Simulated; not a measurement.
# Cs2YCl6Na, PBE: a self-consistent calculation at fixed positions

Program: an electronic-structure code (development build), plane waves with its own PAW datasets. The cell matches entry 4344487 of the Crystallography Open Database, at 1.044 times its volume per atom.

## Input

Lengths are in Å, energies in eV and positions fractional. Keys for the starting density, mixing and convergence are left out.

```yaml
crystal:
  lattice:
    - [0.0, 5.447449, 5.447449]
    - [5.447449, 0.0, 5.447449]
    - [5.447449, 5.447449, 0.0]
  atoms:
    - { symbol: Cs, position: [0.25, 0.25, 0.25] }
    - { symbol: Cs, position: [0.75, 0.75, 0.75] }
    - { symbol: "Y", position: [0.0, 0.0, 0.0] }
    - { symbol: Cl, position: [0.7561, 0.2439, 0.2439] }
    - { symbol: Cl, position: [0.2439, 0.7561, 0.2439] }
    - { symbol: Cl, position: [0.2439, 0.7561, 0.7561] }
    - { symbol: Cl, position: [0.7561, 0.2439, 0.7561] }
    - { symbol: Cl, position: [0.2439, 0.2439, 0.7561] }
    - { symbol: Cl, position: [0.7561, 0.7561, 0.2439] }
    - { symbol: Na, position: [0.5, 0.5, 0.5] }
kpoints:
  mp_grid: { grid: [3, 3, 3], shift: [0.0, 0.0, 0.0] }
magnetization:
  spin_polarized: false
scf:
  occupations: { method: fermi_dirac, width: 0.0157 }
  lower_state_search: "off"
hamiltonian:
  pseudopotentials: { kind: paw }
  xc: pbe
basis:
  ecutwfc: 420
```

## Result

- Free energy: -23175.2269 eV per cell, -2317.5227 eV per atom (its zero depends on the PAW datasets)
- Energy extrapolated to zero smearing: -23175.2269 eV per cell
- Valence electrons: 80
- k-points at the start of the run: 4
- Spin: not polarised

Electrons near each atom are the smooth valence density's integral over a sphere (radii in Å: Cs 1.40, Y 1.40, Cl 1.28, Na 1.40). The spheres may overlap, only waves up to 11 Å⁻¹ are summed, and the values aren't ionic charges.

| Atom | Electrons |
|---|---|
| Cs 1 | 6.67 |
| Cs 2 | 6.67 |
| Y 3 | 8.79 |
| Cl 4 | 6.24 |
| Cl 5 | 6.24 |
| Cl 6 | 6.24 |
| Cl 7 | 6.24 |
| Cl 8 | 6.24 |
| Cl 9 | 6.24 |
| Na 10 | 8.24 |

Long-wave Fourier components of the smooth valence density, as its integral over the cell times exp(-iG·r), in electrons:

| h k l | d, Å | Re | Im |
|---|---|---|---|
| 0 1 0 | 6.290 | 2.06 | 0.00 |
| 1 0 0 | 6.290 | 2.06 | 0.00 |
| 1 1 1 | 6.290 | 2.06 | 0.00 |
| 0 0 1 | 6.290 | 2.06 | 0.00 |
| 0 1 1 | 5.447 | 15.4 | 0.00 |
| 1 0 1 | 5.447 | 15.4 | 0.00 |
| 1 1 0 | 5.447 | 15.4 | 0.00 |
| 1 -1 0 | 3.852 | 13.3 | 0.00 |
| 1 2 1 | 3.852 | 13.3 | 0.00 |
| 2 1 1 | 3.852 | 13.3 | 0.00 |
| 0 1 -1 | 3.852 | 13.3 | 0.00 |
| 1 0 -1 | 3.852 | 13.3 | 0.00 |
| 1 1 2 | 3.852 | 13.3 | 0.00 |
| 0 2 1 | 3.285 | -1.47 | 0.00 |

This state isn't known to be the ground state.
